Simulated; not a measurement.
# Pt3H3Zn2Pb2Ba2, PBE: a self-consistent calculation at fixed positions

Program: an electronic-structure code (development build), plane waves with its own PAW datasets. The cell is a stack of two films. It was generated, and needn't be a real material.

## Input

Lengths are in Å, energies in eV and positions fractional. Keys for the starting density, mixing and convergence are left out.

```yaml
crystal:
  lattice:
    - [3.945358, 0.037616, -0.074151]
    - [-2.005254, -3.406114, 0.03346]
    - [-0.390384, 0.021982, 21.051002]
  atoms:
    - { symbol: Pt, position: [0.516308, 0.019995, 0.056183] }
    - { symbol: Pt, position: [0.883925, 0.699463, 0.110122] }
    - { symbol: Pt, position: [0.167307, 0.368578, 0.183057] }
    - { symbol: H, position: [0.850481, 0.641146, 0.011939] }
    - { symbol: H, position: [0.131914, 0.331385, 0.081051] }
    - { symbol: H, position: [0.549006, 0.033548, 0.151221] }
    - { symbol: Zn, position: [0.828126, 0.318127, 0.319523] }
    - { symbol: Zn, position: [0.560818, 0.644342, 0.690145] }
    - { symbol: Pb, position: [0.813589, 0.317755, 0.686338] }
    - { symbol: Pb, position: [0.420048, 0.628561, 0.315722] }
    - { symbol: Ba, position: [0.150051, 0.001696, 0.501982] }
    - { symbol: Ba, position: [0.190064, 0.961667, 0.882237] }
kpoints:
  mp_grid: { grid: [5, 5, 1], shift: [0.5, 0.0, 0.5] }
magnetization:
  spin_polarized: false
scf:
  occupations: { method: fermi_dirac }
  lower_state_search: "off"
hamiltonian:
  pseudopotentials: { kind: paw }
  xc: pbe
basis:
  ecutwfc: 420
```

## Result

- Free energy: -79953.9438 eV per cell, -6662.8287 eV per atom (its zero depends on the PAW datasets)
- Energy extrapolated to zero smearing: -79953.7818 eV per cell
- Valence electrons: 129
- k-points at the start of the run: 13
- Spin: not polarised

Electrons near each atom are the smooth valence density's integral over a sphere (radii in Å: Pt 1.40, H 0.66, Zn 1.40, Pb 1.40, Ba 1.40). The spheres may overlap, only waves up to 11 Å⁻¹ are summed, and the values aren't ionic charges.

| Atom | Electrons |
|---|---|
| Pt 1 | 17.01 |
| Pt 2 | 17.16 |
| Pt 3 | 16.82 |
| H 4 | 0.51 |
| H 5 | 0.51 |
| H 6 | 0.51 |
| Zn 7 | 12.26 |
| Zn 8 | 12.28 |
| Pb 9 | 12.66 |
| Pb 10 | 12.66 |
| Ba 11 | 7.37 |
| Ba 12 | 7.36 |

Long-wave Fourier components of the smooth valence density, as its integral over the cell times exp(-iG·r), in electrons:

| h k l | d, Å | Re | Im |
|---|---|---|---|
| 0 0 1 | 21.040 | 17.3 | -28.1 |
| 0 0 2 | 10.520 | -18.3 | -33.0 |
| 0 0 3 | 7.013 | 15.9 | -20.7 |
| 0 0 4 | 5.260 | -15.8 | -4.76 |
| 0 0 5 | 4.208 | -48.8 | -1.44 |
| 0 0 6 | 3.507 | 27.8 | -14.9 |
| 1 -1 0 | 3.436 | -8.35 | 5.76 |
| 1 -1 -1 | 3.408 | -15.3 | -13.2 |
| 0 1 0 | 3.387 | -10.6 | -0.82 |
| 1 0 0 | 3.379 | -1.05 | 6.98 |
| 1 -1 1 | 3.375 | 5.61 | -4.67 |
| 1 0 -1 | 3.354 | 8.37 | 5.41 |
| 0 1 -1 | 3.345 | 14.3 | -2.51 |
| 0 1 1 | 3.342 | 7.03 | 14.1 |

This state isn't known to be the ground state.
